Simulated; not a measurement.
# GaNi2Hf, r2SCAN with spin-orbit coupling: a self-consistent calculation at fixed positions

Program: an electronic-structure code (development build), plane waves with its own PAW datasets. The cell is strained, with displaced atoms. It was generated, and needn't be a real material.

## Input

Lengths are in Å, energies in eV and positions fractional. Keys for the starting density, mixing and convergence are left out.

```yaml
crystal:
  lattice:
    - [0.090895, 2.898584, 3.030991]
    - [3.270876, -0.116977, 3.238863]
    - [3.03407, 2.86965, 0.119829]
  atoms:
    - { symbol: Ga, position: [0.971902, 0.017473, 0.983892] }
    - { symbol: Ni, position: [0.248646, 0.213239, 0.241691] }
    - { symbol: Ni, position: [0.751391, 0.755822, 0.753809] }
    - { symbol: Hf, position: [0.487339, 0.495755, 0.498625] }
kpoints:
  mp_grid: { grid: [5, 5, 5], shift: [0.0, 0.5, 0.5] }
magnetization:
  noncollinear: true
  spin_orbit: true
scf:
  occupations: { method: fermi_dirac }
hamiltonian:
  pseudopotentials: { kind: paw_fr }
  xc: r2scan
basis:
  ecutwfc: 500
```

## Result

- Free energy: -31184.8410 eV per cell, -7796.2103 eV per atom (its zero depends on the PAW datasets)
- Energy extrapolated to zero smearing: -31184.8032 eV per cell
- Valence electrons: 75
- k-points at the start of the run: 63
- Spin: spinor wavefunctions, with every site's spin moment under 0.01 μB

Electrons near each atom are the smooth valence density's integral over a sphere (radii in Å: Ga 1.40, Ni 1.38, Hf 1.40). The spheres may overlap, only waves up to 11 Å⁻¹ are summed, and the values aren't ionic charges.

| Atom | Electrons |
|---|---|
| Ga 1 | 12.38 |
| Ni 2 | 17.95 |
| Ni 3 | 17.93 |
| Hf 4 | 24.22 |

Long-wave Fourier components of the smooth valence density, as the integral over the cell of the density times exp(-iG·r), in electrons:

| h k l | d, Å | Re | Im |
|---|---|---|---|
| 0 1 0 | 3.719 | -5.63 | -1.25 |
| 1 1 1 | 3.531 | -14.5 | -1.12 |
| 1 0 0 | 3.406 | -8.88 | 0.22 |
| 0 0 1 | 3.363 | -7.91 | 0.83 |
| 0 1 1 | 3.091 | -0.17 | -2.50 |
| 1 1 0 | 3.061 | -0.49 | -0.16 |
| 1 0 1 | 2.939 | -1.32 | 3.62 |
| 1 2 1 | 2.299 | 43.3 | 7.03 |
| 1 -1 0 | 2.181 | 42.5 | 0.62 |
| 0 1 -1 | 2.148 | 42.2 | 0.54 |
| 2 1 1 | 2.094 | 40.5 | 7.25 |
| 1 1 2 | 2.083 | 40.4 | 6.10 |
| 1 0 -1 | 2.070 | 41.1 | 1.11 |
| 0 2 1 | 1.941 | -11.0 | -2.81 |

This state isn't known to be the ground state.
